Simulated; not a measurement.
# NaSb4Rh6, a composed functional: a self-consistent calculation at fixed positions

Program: an electronic-structure code (development build), plane waves with its own PAW datasets. The cell is a known structure type with other elements put in, then strained and with its atoms displaced. It was generated, and needn't be a real material.

## Input

Lengths are in Å, energies in eV and positions fractional. Keys for the starting density, mixing and convergence are left out.

```yaml
crystal:
  lattice:
    - [7.376053, -0.145618, 0.065501]
    - [-3.814135, 6.658165, -0.010633]
    - [0.034712, 0.013535, 3.919864]
  atoms:
    - { symbol: Na, position: [0.974617, 0.968194, 0.031178] }
    - { symbol: Sb, position: [0.80435, 0.170001, 0.493904] }
    - { symbol: Sb, position: [0.37067, 0.176207, 0.545415] }
    - { symbol: Sb, position: [0.79122, 0.626707, 0.465979] }
    - { symbol: Rh, position: [0.552078, 0.46642, 0.025557] }
    - { symbol: Rh, position: [0.923187, 0.460558, 0.03387] }
    - { symbol: Rh, position: [0.547603, 0.067261, 0.003061] }
    - { symbol: Sb, position: [0.343949, 0.65861, 0.992508] }
    - { symbol: Rh, position: [0.191405, 0.792595, 0.511089] }
    - { symbol: Rh, position: [0.582734, 0.793763, 0.505456] }
    - { symbol: Rh, position: [0.191797, 0.387163, 0.501965] }
kpoints:
  mp_grid: { grid: [3, 3, 5], shift: [0.5, 0.0, 0.0] }
magnetization:
  spin_polarized: false
scf:
  occupations: { method: fermi_dirac, width: 0.0472 }
  lower_state_search: "off"
hamiltonian:
  pseudopotentials: { kind: paw }
  xc: { exchange: { pbe: 0.89, slater: 0.11 }, correlation: pbesol }
basis:
  ecutwfc: 420
```

## Result

- Free energy: -65726.4386 eV per cell, -5975.1308 eV per atom (its zero depends on the PAW datasets)
- Energy extrapolated to zero smearing: -65726.4133 eV per cell
- Valence electrons: 171
- k-points at the start of the run: 23
- Spin: not polarised

Electrons near each atom are the smooth valence density's integral over a sphere (radii in Å: Na 1.40, Sb 1.40, Rh 1.40). The spheres may overlap, only waves up to 11 Å⁻¹ are summed, and the values aren't ionic charges.

| Atom | Electrons |
|---|---|
| Na 1 | 8.40 |
| Sb 2 | 13.53 |
| Sb 3 | 13.36 |
| Sb 4 | 13.61 |
| Rh 5 | 16.58 |
| Rh 6 | 16.35 |
| Rh 7 | 16.48 |
| Sb 8 | 13.61 |
| Rh 9 | 16.39 |
| Rh 10 | 16.72 |
| Rh 11 | 16.45 |

Long-wave Fourier components of the smooth valence density, as its integral over the cell times exp(-iG·r), in electrons:

| h k l | d, Å | Re | Im |
|---|---|---|---|
| 0 1 0 | 6.582 | -15.3 | 5.10 |
| 1 -1 0 | 6.541 | -14.9 | 4.80 |
| 1 0 0 | 6.327 | -18.1 | 1.47 |
| 0 0 1 | 3.919 | -14.0 | -4.14 |
| 1 -2 0 | 3.837 | -8.47 | -0.73 |
| 1 1 0 | 3.707 | -5.39 | -1.20 |
| 2 -1 0 | 3.686 | -3.73 | -0.90 |
| 1 -1 1 | 3.380 | -9.95 | -8.22 |
| 0 1 1 | 3.378 | -8.71 | -0.31 |
| 1 0 1 | 3.360 | -0.80 | 5.75 |
| 0 1 -1 | 3.357 | -11.2 | -10.7 |
| 1 -1 -1 | 3.344 | -7.81 | -6.38 |
| 1 0 -1 | 3.304 | -15.4 | 14.3 |
| 0 2 0 | 3.291 | 1.68 | -6.19 |

This state isn't known to be the ground state.
